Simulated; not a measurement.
# Ni4W, PBE: a self-consistent calculation at fixed positions

Program: an electronic-structure code (development build), plane waves with its own PAW datasets. The cell is strained, with displaced atoms. It was generated, and needn't be a real material.

## Input

Lengths are in Å, energies in eV and positions fractional. Keys for the starting density, mixing and convergence are left out.

```yaml
crystal:
  lattice:
    - [-6.2e-05, 0.006993, 3.464065]
    - [2.797996, -2.800929, 1.726344]
    - [2.80899, 2.811861, -1.726443]
  atoms:
    - { symbol: Ni, position: [0.448623, 0.798596, 0.656417] }
    - { symbol: Ni, position: [0.155004, 0.414501, 0.818448] }
    - { symbol: Ni, position: [0.532962, 0.162014, 0.335717] }
    - { symbol: Ni, position: [0.74472, 0.624167, 0.135923] }
    - { symbol: W, position: [0.996946, 0.96529, 0.981546] }
kpoints:
  mp_grid: { grid: [6, 5, 5], shift: [0.0, 0.0, 0.0] }
magnetization:
  spin_polarized: false
scf:
  occupations: { method: fermi_dirac, width: 0.0105 }
  lower_state_search: "off"
hamiltonian:
  pseudopotentials: { kind: paw }
  xc: pbe
basis:
  ecutwfc: 420
```

## Result

- Free energy: -33740.8395 eV per cell, -6748.1679 eV per atom (its zero depends on the PAW datasets)
- Energy extrapolated to zero smearing: -33740.8389 eV per cell
- Valence electrons: 86
- k-points at the start of the run: 76
- Spin: not polarised

Electrons near each atom are the smooth valence density's integral over a sphere (radii in Å: Ni 1.38, W 1.40). The spheres may overlap, only waves up to 11 Å⁻¹ are summed, and the values aren't ionic charges.

| Atom | Electrons |
|---|---|
| Ni 1 | 18.82 |
| Ni 2 | 18.53 |
| Ni 3 | 18.29 |
| Ni 4 | 18.89 |
| W 5 | 13.30 |

Long-wave Fourier components of the smooth valence density, as the integral over the cell of the density times exp(-iG·r), in electrons:

| h k l | d, Å | Re | Im |
|---|---|---|---|
| 0 0 1 | 3.977 | 9.58 | 3.06 |
| 0 1 0 | 3.962 | -2.03 | 6.54 |
| 1 0 0 | 2.954 | -11.7 | 0.96 |
| 1 0 -1 | 2.947 | -2.38 | -3.49 |
| 1 1 0 | 2.947 | -18.8 | -3.30 |
| 1 1 -1 | 2.943 | -11.3 | -2.20 |
| 0 1 -1 | 2.810 | -2.91 | 8.69 |
| 0 1 1 | 2.804 | -17.2 | -1.58 |
| 1 0 1 | 2.039 | 37.7 | 10.8 |
| 1 1 1 | 2.036 | 4.24 | -1.13 |
| 1 -1 0 | 2.035 | -2.49 | 3.42 |
| 1 1 -2 | 2.032 | 42.5 | 0.99 |
| 1 0 -2 | 2.032 | -3.16 | -1.37 |
| 1 -1 -1 | 2.031 | 44.5 | 2.88 |

This state isn't known to be the ground state. Spin polarisation was switched off, and a magnetic state may lie much lower.
